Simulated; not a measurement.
# Si2Al2Sr3, a composed functional: a self-consistent calculation at fixed positions

Program: an electronic-structure code (development build), plane waves with its own PAW datasets. The cell matches entry 7221268 of the Crystallography Open Database, at 0.980 times its volume per atom.

## Input

Lengths are in Å, energies in eV and positions fractional. Keys for the starting density, mixing and convergence are left out.

```yaml
crystal:
  lattice:
    - [0.0, 0.0, 4.792924]
    - [4.042943, 0.0, 0.0]
    - [2.021471, 9.432374, -2.396462]
  atoms:
    - { symbol: Si, position: [0.361, 0.639, 0.722] }
    - { symbol: Si, position: [0.639, 0.361, 0.278] }
    - { symbol: Al, position: [0.434, 0.066, 0.868] }
    - { symbol: Al, position: [0.566, 0.934, 0.132] }
    - { symbol: Sr, position: [0.0, 0.5, 0.0] }
    - { symbol: Sr, position: [0.185, 0.815, 0.37] }
    - { symbol: Sr, position: [0.815, 0.185, 0.63] }
kpoints:
  mp_grid: { grid: [4, 5, 2], shift: [0.5, 0.0, 0.0] }
magnetization:
  spin_polarized: false
scf:
  occupations: { method: fermi_dirac }
  lower_state_search: "off"
hamiltonian:
  pseudopotentials: { kind: paw }
  xc: { exchange: r2scan, correlation: pbesol }
basis:
  ecutwfc: 500
```

## Result

- Free energy: -13056.9940 eV per cell, -1865.2849 eV per atom (its zero depends on the PAW datasets)
- Energy extrapolated to zero smearing: -13056.9633 eV per cell
- Valence electrons: 44
- k-points at the start of the run: 20
- Spin: not polarised

Electrons near each atom are the smooth valence density's integral over a sphere (radii in Å: Si 1.40, Al 1.40, Sr 1.40). The spheres may overlap, only waves up to 11 Å⁻¹ are summed, and the values aren't ionic charges.

| Atom | Electrons |
|---|---|
| Si 1 | 3.38 |
| Si 2 | 3.38 |
| Al 3 | 2.28 |
| Al 4 | 2.28 |
| Sr 5 | 8.06 |
| Sr 6 | 8.06 |
| Sr 7 | 8.06 |

Long-wave Fourier components of the smooth valence density, as its integral over the cell times exp(-iG·r), in electrons:

| h k l | d, Å | Re | Im |
|---|---|---|---|
| 0 0 1 | 9.432 | -1.03 | 0.00 |
| 0 0 2 | 4.716 | 0.87 | 0.00 |
| 1 0 0 | 4.645 | 6.17 | 0.00 |
| 1 0 -1 | 4.645 | 6.17 | 0.00 |
| 0 1 0 | 3.953 | -1.63 | 0.00 |
| 0 1 1 | 3.953 | -1.63 | 0.00 |
| 1 0 1 | 3.812 | -2.47 | 0.00 |
| 1 0 -2 | 3.812 | -2.47 | 0.00 |
| 0 1 -1 | 3.401 | -11.8 | 0.00 |
| 0 1 2 | 3.401 | -11.8 | 0.00 |
| 0 0 3 | 3.144 | 13.0 | 0.00 |
| 1 1 0 | 3.090 | 6.13 | 0.00 |
| 1 -1 -1 | 3.090 | 6.13 | 0.00 |
| 1 0 2 | 2.965 | 13.8 | 0.00 |

This state isn't known to be the ground state.
